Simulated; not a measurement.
# Ga2Sb, PBE: a self-consistent calculation at fixed positions

Program: an electronic-structure code (development build), plane waves with its own PAW datasets. The cell is a known structure type with other elements put in, then strained and with its atoms displaced. It was generated, and needn't be a real material.

## Input

Lengths are in Å, energies in eV and positions fractional. Keys for the starting density, mixing and convergence are left out.

```yaml
crystal:
  lattice:
    - [3.85212, -0.01529, -0.054717]
    - [-1.939301, 3.502785, 0.005955]
    - [-0.062507, -0.028233, 4.443069]
  atoms:
    - { symbol: Ga, position: [0.339149, 0.683821, 0.496656] }
    - { symbol: Ga, position: [0.663595, 0.321322, 0.46797] }
    - { symbol: Sb, position: [0.0061, 0.976655, 0.010055] }
kpoints:
  mp_grid: { grid: [5, 5, 4], shift: [0.5, 0.0, 0.0] }
magnetization:
  spin_polarized: false
scf:
  occupations: { method: gaussian, width: 0.2332 }
  lower_state_search: "off"
hamiltonian:
  pseudopotentials: { kind: paw }
  xc: pbe
basis:
  ecutwfc: 420
```

## Result

- Free energy: -14049.2115 eV per cell, -4683.0705 eV per atom (its zero depends on the PAW datasets)
- Energy extrapolated to zero smearing: -14049.1893 eV per cell
- Valence electrons: 41
- k-points at the start of the run: 51
- Spin: not polarised

Electrons near each atom are the smooth valence density's integral over a sphere (radii in Å: Ga 1.40, Sb 1.40). The spheres may overlap, only waves up to 11 Å⁻¹ are summed, and the values aren't ionic charges.

| Atom | Electrons |
|---|---|
| Ga 1 | 12.40 |
| Ga 2 | 12.40 |
| Sb 3 | 12.98 |

Long-wave Fourier components of the smooth valence density, as its integral over the cell times exp(-iG·r), in electrons:

| h k l | d, Å | Re | Im |
|---|---|---|---|
| 0 0 1 | 4.441 | -9.95 | -3.09 |
| 0 1 0 | 3.495 | 1.59 | 1.58 |
| 1 -1 0 | 3.384 | -1.18 | -1.86 |
| 1 0 0 | 3.361 | -0.43 | -0.28 |
| 0 1 -1 | 2.764 | 16.6 | 0.61 |
| 0 1 1 | 2.730 | 13.8 | 1.22 |
| 1 0 -1 | 2.721 | 15.7 | -0.71 |
| 1 -1 -1 | 2.717 | 18.7 | -2.09 |
| 1 -1 1 | 2.668 | 15.8 | -1.00 |
| 1 0 1 | 2.642 | 17.9 | 0.24 |
| 0 0 2 | 2.221 | 21.0 | 2.42 |
| 1 -2 0 | 2.001 | 19.1 | -1.58 |
| 1 1 0 | 1.986 | 19.3 | 0.29 |
| 2 -1 0 | 1.925 | 18.7 | -1.25 |

This state isn't known to be the ground state.
